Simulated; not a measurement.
# ReO6YSr2, a composed functional: a self-consistent calculation at fixed positions

Program: an electronic-structure code (development build), plane waves with its own PAW datasets. The cell matches entry 1534232 of the Crystallography Open Database, at 1.038 times its volume per atom.

## Input

Lengths are in Å, energies in eV and positions fractional. Keys for the starting density, mixing and convergence are left out.

```yaml
crystal:
  lattice:
    - [0.0, 4.149494, 4.149494]
    - [4.149494, 0.0, 4.149494]
    - [4.149494, 4.149494, 0.0]
  atoms:
    - { symbol: Re, position: [0.0, 0.0, 0.0] }
    - { symbol: O, position: [0.75, 0.25, 0.25] }
    - { symbol: O, position: [0.25, 0.75, 0.25] }
    - { symbol: O, position: [0.25, 0.75, 0.75] }
    - { symbol: O, position: [0.75, 0.25, 0.75] }
    - { symbol: O, position: [0.25, 0.25, 0.75] }
    - { symbol: O, position: [0.75, 0.75, 0.25] }
    - { symbol: "Y", position: [0.5, 0.5, 0.5] }
    - { symbol: Sr, position: [0.25, 0.25, 0.25] }
    - { symbol: Sr, position: [0.75, 0.75, 0.75] }
kpoints:
  mp_grid: { grid: [4, 4, 4], shift: [0.0, 0.0, 0.0] }
magnetization:
  spin_polarized: false
scf:
  occupations: { method: fermi_dirac }
  lower_state_search: "off"
hamiltonian:
  pseudopotentials: { kind: paw }
  xc:
    exchange: { pbe: { weight: 1.0, kappa: 1.001, mu: 0.1072 } }
    correlation: lyp
basis:
  ecutwfc: 420
```

## Result

- Free energy: -24774.8065 eV per cell, -2477.4807 eV per atom (its zero depends on the PAW datasets)
- Energy extrapolated to zero smearing: -24774.7144 eV per cell
- Valence electrons: 82
- k-points at the start of the run: 8
- Spin: not polarised

Electrons near each atom are the smooth valence density's integral over a sphere (radii in Å: Re 1.40, O 0.95, Y 1.40, Sr 1.40). The spheres may overlap, only waves up to 11 Å⁻¹ are summed, and the values aren't ionic charges.

| Atom | Electrons |
|---|---|
| Re 1 | 13.69 |
| O 2 | 5.67 |
| O 3 | 5.67 |
| O 4 | 5.67 |
| O 5 | 5.67 |
| O 6 | 5.67 |
| O 7 | 5.67 |
| Y 8 | 9.82 |
| Sr 9 | 7.95 |
| Sr 10 | 7.95 |

Long-wave Fourier components of the smooth valence density, as its integral over the cell times exp(-iG·r), in electrons:

| h k l | d, Å | Re | Im |
|---|---|---|---|
| 0 0 1 | 4.791 | 3.43 | 0.00 |
| 0 1 0 | 4.791 | 3.43 | 0.00 |
| 1 0 0 | 4.791 | 3.43 | 0.00 |
| 1 1 1 | 4.791 | 3.43 | 0.00 |
| 0 1 1 | 4.149 | 15.6 | 0.00 |
| 1 0 1 | 4.149 | 15.6 | 0.00 |
| 1 1 0 | 4.149 | 15.6 | 0.00 |
| 0 1 -1 | 2.934 | 13.1 | 0.00 |
| 1 0 -1 | 2.934 | 13.1 | 0.00 |
| 1 1 2 | 2.934 | 13.1 | 0.00 |
| 1 2 1 | 2.934 | 13.1 | 0.00 |
| 1 -1 0 | 2.934 | 13.1 | 0.00 |
| 2 1 1 | 2.934 | 13.1 | 0.00 |
| 0 1 2 | 2.502 | 2.24 | 0.00 |

This state isn't known to be the ground state.
